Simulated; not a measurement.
# FHg2, r2SCAN: a self-consistent calculation at fixed positions

Program: an electronic-structure code (development build), plane waves with its own PAW datasets. The cell is a known structure type with other elements put in, then strained and with its atoms displaced. It was generated, and needn't be a real material.

## Input

Lengths are in Å, energies in eV and positions fractional. Keys for the starting density, mixing and convergence are left out.

```yaml
crystal:
  lattice:
    - [4.737211, 0.062071, -0.006433]
    - [-2.31485, 4.068426, -0.033324]
    - [-0.004164, -0.027311, 2.960134]
  atoms:
    - { symbol: F, position: [0.994157, 0.976785, 0.970056] }
    - { symbol: Hg, position: [0.33614, 0.662723, 0.485647] }
    - { symbol: Hg, position: [0.683925, 0.342402, 0.501165] }
kpoints:
  mp_grid: { grid: [4, 5, 6], shift: [0.0, 0.5, 0.0] }
magnetization:
  spin_polarized: false
scf:
  occupations: { method: fermi_dirac }
  lower_state_search: "off"
hamiltonian:
  pseudopotentials: { kind: paw }
  xc: r2scan
basis:
  ecutwfc: 500
```

## Result

- Free energy: -28464.2451 eV per cell, -9488.0817 eV per atom (its zero depends on the PAW datasets)
- Energy extrapolated to zero smearing: -28464.2302 eV per cell
- Valence electrons: 47
- k-points at the start of the run: 62
- Spin: not polarised

Electrons near each atom are the smooth valence density's integral over a sphere (radii in Å: F 0.96, Hg 1.40). The spheres may overlap, only waves up to 11 Å⁻¹ are summed, and the values aren't ionic charges.

| Atom | Electrons |
|---|---|
| F 1 | 6.62 |
| Hg 2 | 18.57 |
| Hg 3 | 18.57 |

Long-wave Fourier components of the smooth valence density, as its integral over the cell times exp(-iG·r), in electrons:

| h k l | d, Å | Re | Im |
|---|---|---|---|
| 1 0 0 | 4.148 | -7.76 | 1.11 |
| 0 1 0 | 4.098 | -10.1 | 1.17 |
| 1 -1 0 | 4.055 | -8.99 | 0.04 |
| 0 0 1 | 2.960 | -19.3 | -0.01 |
| 1 0 -1 | 2.422 | 14.9 | -1.78 |
| 0 1 -1 | 2.420 | 14.8 | -0.77 |
| 1 -1 1 | 2.398 | 15.7 | 0.31 |
| 1 0 1 | 2.397 | 13.0 | 0.88 |
| 1 1 0 | 2.394 | 24.6 | -0.70 |
| 1 -1 -1 | 2.383 | 13.7 | -2.20 |
| 0 1 1 | 2.379 | 15.9 | 1.84 |
| 2 -1 0 | 2.368 | 24.3 | -2.51 |
| 1 -2 0 | 2.340 | 24.0 | -1.79 |
| 2 0 0 | 2.074 | -5.27 | 1.49 |

This state isn't known to be the ground state.
